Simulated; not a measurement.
# Ho2Eu4, a composed functional +U: a self-consistent calculation at fixed positions

Program: an electronic-structure code (development build), plane waves with its own PAW datasets. The cell is a known structure type with other elements put in, at an estimated volume. It was generated, and needn't be a real material.

## Input

Lengths are in Å, energies in eV and positions fractional. Keys for the starting density, mixing and convergence are left out.

```yaml
crystal:
  lattice:
    - [0.0, 4.894174, 4.894174]
    - [4.894174, 0.0, 4.894174]
    - [4.894174, 4.894174, 0.0]
  atoms:
    - { symbol: Ho, position: [0.0, 0.0, 0.0] }
    - { symbol: Ho, position: [0.25, 0.25, 0.25] }
    - { symbol: Eu, position: [0.625, 0.625, 0.625] }
    - { symbol: Eu, position: [0.125, 0.625, 0.625] }
    - { symbol: Eu, position: [0.625, 0.625, 0.125] }
    - { symbol: Eu, position: [0.625, 0.125, 0.625] }
kpoints:
  mp_grid: { grid: [3, 3, 3], shift: [0.0, 0.0, 0.0] }
magnetization:
  spin_polarized: false
scf:
  occupations: { method: fermi_dirac, width: 0.03 }
hamiltonian:
  pseudopotentials: { kind: paw }
  xc: { exchange: b88, correlation: pbe }
  hubbard:
    projectors: all-electron-ortho-atomic
    sites: [{ species: Eu, l: f, u_eff: 3.11 }]
basis:
  ecutwfc: 420
```

## Result

- Free energy: -57844.4026 eV per cell, -9640.7338 eV per atom (its zero depends on the PAW datasets)
- Energy extrapolated to zero smearing: -57844.2587 eV per cell
- Valence electrons: 110
- k-points at the start of the run: 14 (the crystal's symmetry wasn't imposed)
- Spin: not polarised

Electrons near each atom are the smooth valence density's integral over a sphere (radii in Å: Ho 1.40, Eu 1.40). The spheres may overlap, only waves up to 11 Å⁻¹ are summed, and the values aren't ionic charges.

| Atom | Electrons |
|---|---|
| Ho 1 | 18.79 |
| Ho 2 | 18.79 |
| Eu 3 | 14.74 |
| Eu 4 | 14.74 |
| Eu 5 | 14.74 |
| Eu 6 | 14.74 |

Eigenvalues of the Hubbard occupation matrices (for one spin):

- Eu 3 4f: 0.00 0.01 0.01 0.24 0.99 0.99 1.00
- Eu 4 4f: 0.00 0.01 0.01 0.24 0.99 0.99 1.00
- Eu 5 4f: 0.00 0.01 0.01 0.24 0.99 0.99 1.00
- Eu 6 4f: 0.00 0.01 0.01 0.24 0.99 0.99 1.00

Long-wave Fourier components of the smooth valence density, as its integral over the cell times exp(-iG·r), in electrons:

| h k l | d, Å | Re | Im |
|---|---|---|---|
| 0 0 1 | 5.651 | -1.78 | 1.78 |
| 0 1 0 | 5.651 | -1.78 | 1.78 |
| 1 0 0 | 5.651 | -1.78 | 1.78 |
| 1 1 1 | 5.651 | -1.78 | -1.78 |
| 0 1 -1 | 3.461 | 29.7 | 0.00 |
| 1 0 -1 | 3.461 | 29.7 | 0.00 |
| 1 1 2 | 3.461 | 29.7 | 0.00 |
| 1 2 1 | 3.461 | 29.7 | 0.00 |
| 1 -1 0 | 3.461 | 29.7 | 0.00 |
| 2 1 1 | 3.461 | 29.7 | 0.00 |
| 0 1 2 | 2.951 | 26.7 | 26.7 |
| 0 2 1 | 2.951 | 26.7 | 26.7 |
| 1 0 2 | 2.951 | 26.7 | 26.7 |
| 1 1 -1 | 2.951 | 26.7 | -26.7 |

This state isn't known to be the ground state.
